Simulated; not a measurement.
# Hf2Te2Ge2Pb, PBE: a self-consistent calculation at fixed positions

Program: an electronic-structure code (development build), plane waves with its own PAW datasets. The cell is a crystal's, with a point defect. It was generated, and needn't be a real material.

## Input

Lengths are in Å, energies in eV and positions fractional. Keys for the starting density, mixing and convergence are left out.

```yaml
crystal:
  lattice:
    - [4.12995, 0.040811, -0.011198]
    - [0.040811, 4.068249, 0.02122]
    - [-0.024594, 0.046607, 9.218776]
  atoms:
    - { symbol: Hf, position: [0.997188, 0.500153, 0.239978] }
    - { symbol: Hf, position: [0.499619, 0.009756, 0.760393] }
    - { symbol: Te, position: [0.021033, 0.525187, 0.602828] }
    - { symbol: Te, position: [0.507586, 0.006457, 0.383433] }
    - { symbol: Ge, position: [0.000909, 0.978871, 0.988562] }
    - { symbol: Ge, position: [0.517042, 0.470805, 0.999015] }
    - { symbol: Pb, position: [0.511824, 0.868341, 0.147242] }
kpoints:
  mp_grid: { grid: [4, 5, 2], shift: [0.5, 0.0, 0.0] }
magnetization:
  spin_polarized: false
scf:
  occupations: { method: fermi_dirac }
  lower_state_search: "off"
hamiltonian:
  pseudopotentials: { kind: paw }
  xc: pbe
basis:
  ecutwfc: 420
```

## Result

- Free energy: -65890.1799 eV per cell, -9412.8828 eV per atom (its zero depends on the PAW datasets)
- Energy extrapolated to zero smearing: -65890.0938 eV per cell
- Valence electrons: 126
- k-points at the start of the run: 20
- Spin: not polarised

Electrons near each atom are the smooth valence density's integral over a sphere (radii in Å: Hf 1.40, Te 1.40, Ge 1.40, Pb 1.40). The spheres may overlap, only waves up to 11 Å⁻¹ are summed, and the values aren't ionic charges.

| Atom | Electrons |
|---|---|
| Hf 1 | 24.11 |
| Hf 2 | 23.70 |
| Te 3 | 14.08 |
| Te 4 | 14.48 |
| Ge 5 | 13.14 |
| Ge 6 | 13.52 |
| Pb 7 | 13.21 |

Long-wave Fourier components of the smooth valence density, as its integral over the cell times exp(-iG·r), in electrons:

| h k l | d, Å | Re | Im |
|---|---|---|---|
| 0 0 1 | 9.218 | 14.5 | -10.2 |
| 0 0 2 | 4.609 | -17.2 | -7.71 |
| 1 0 0 | 4.129 | -9.59 | 1.19 |
| 0 1 0 | 4.067 | 6.52 | 6.70 |
| 1 0 -1 | 3.776 | -8.26 | 19.6 |
| 1 0 1 | 3.761 | -3.84 | -14.9 |
| 0 1 1 | 3.736 | 9.43 | 23.3 |
| 0 1 -1 | 3.707 | -0.82 | -18.6 |
| 1 0 -2 | 3.084 | 4.69 | 15.0 |
| 0 0 3 | 3.073 | 14.5 | 0.83 |
| 1 0 2 | 3.067 | 2.52 | -14.4 |
| 0 1 2 | 3.066 | 4.35 | 18.8 |
| 0 1 -2 | 3.034 | -10.0 | -20.0 |
| 1 1 0 | 2.927 | -38.3 | 1.11 |

This state isn't known to be the ground state.
